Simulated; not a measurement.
# V2Cl2O2, r2SCAN: a self-consistent calculation at fixed positions

Program: an electronic-structure code (development build), plane waves with its own PAW datasets. The cell is strained, with displaced atoms. It was generated, and needn't be a real material.

## Input

Lengths are in Å, energies in eV and positions fractional. Keys for the starting density, mixing and convergence are left out.

```yaml
crystal:
  lattice:
    - [3.675407, -0.001453, 0.058351]
    - [-0.001269, 3.197307, 0.034251]
    - [0.122104, 0.082098, 7.704879]
  atoms:
    - { symbol: V, position: [0.983485, 0.480447, 0.132342] }
    - { symbol: V, position: [0.509574, 0.007386, 0.888781] }
    - { symbol: Cl, position: [0.988963, 0.036067, 0.318415] }
    - { symbol: Cl, position: [0.492433, 0.520855, 0.676433] }
    - { symbol: O, position: [0.986316, 0.949317, 0.959683] }
    - { symbol: O, position: [0.501018, 0.498406, 0.028611] }
kpoints:
  mp_grid: { grid: [5, 6, 3], shift: [0.0, 0.5, 0.5] }
magnetization:
  spin_polarized: true
scf:
  occupations: { method: gaussian, width: 0.0161 }
hamiltonian:
  pseudopotentials: { kind: paw }
  xc: r2scan
basis:
  ecutwfc: 500
```

## Result

- Free energy: -9144.8986 eV per cell, -1524.1498 eV per atom (its zero depends on the PAW datasets)
- Energy extrapolated to zero smearing: -9144.8986 eV per cell
- Valence electrons: 52
- k-points at the start of the run: 45
- Spin: collinear
- Total spin moment of the cell: about 4.0 μB

Electrons near each atom are the smooth valence density's integral over a sphere (radii in Å: V 1.40, Cl 1.28, O 0.95). The spheres may overlap, only waves up to 11 Å⁻¹ are summed, and the values aren't ionic charges. The spin moments are the program's own, from other spheres that don't overlap.

| Atom | Electrons | Spin moment, μB |
|---|---|---|
| V 1 | 13.07 | 1.56 |
| V 2 | 13.21 | 1.38 |
| Cl 3 | 6.53 | 0.01 |
| Cl 4 | 6.37 | 0.01 |
| O 5 | 5.86 | 0.00 |
| O 6 | 5.88 | -0.01 |

Long-wave Fourier components of the smooth valence density, as its integral over the cell times exp(-iG·r), in electrons:

| h k l | d, Å | Re | Im |
|---|---|---|---|
| 0 0 1 | 7.701 | 22.9 | -0.75 |
| 0 0 2 | 3.850 | 4.16 | 0.30 |
| 1 0 0 | 3.674 | 0.00 | 2.10 |
| 1 0 1 | 3.358 | -0.10 | -16.1 |
| 1 0 -1 | 3.276 | -1.41 | 18.6 |
| 0 1 0 | 3.197 | -0.29 | -0.42 |
| 0 1 1 | 2.975 | -1.37 | 7.41 |
| 0 1 -1 | 2.930 | 2.60 | -6.47 |
| 1 0 2 | 2.701 | -2.59 | -6.87 |
| 1 0 -2 | 2.617 | -2.36 | 7.41 |
| 0 0 3 | 2.567 | 2.01 | 2.93 |
| 0 1 2 | 2.486 | 0.94 | 22.4 |
| 0 1 -2 | 2.434 | 1.81 | -19.4 |
| 1 -1 0 | 2.413 | -1.83 | 0.43 |

This state isn't known to be the ground state.
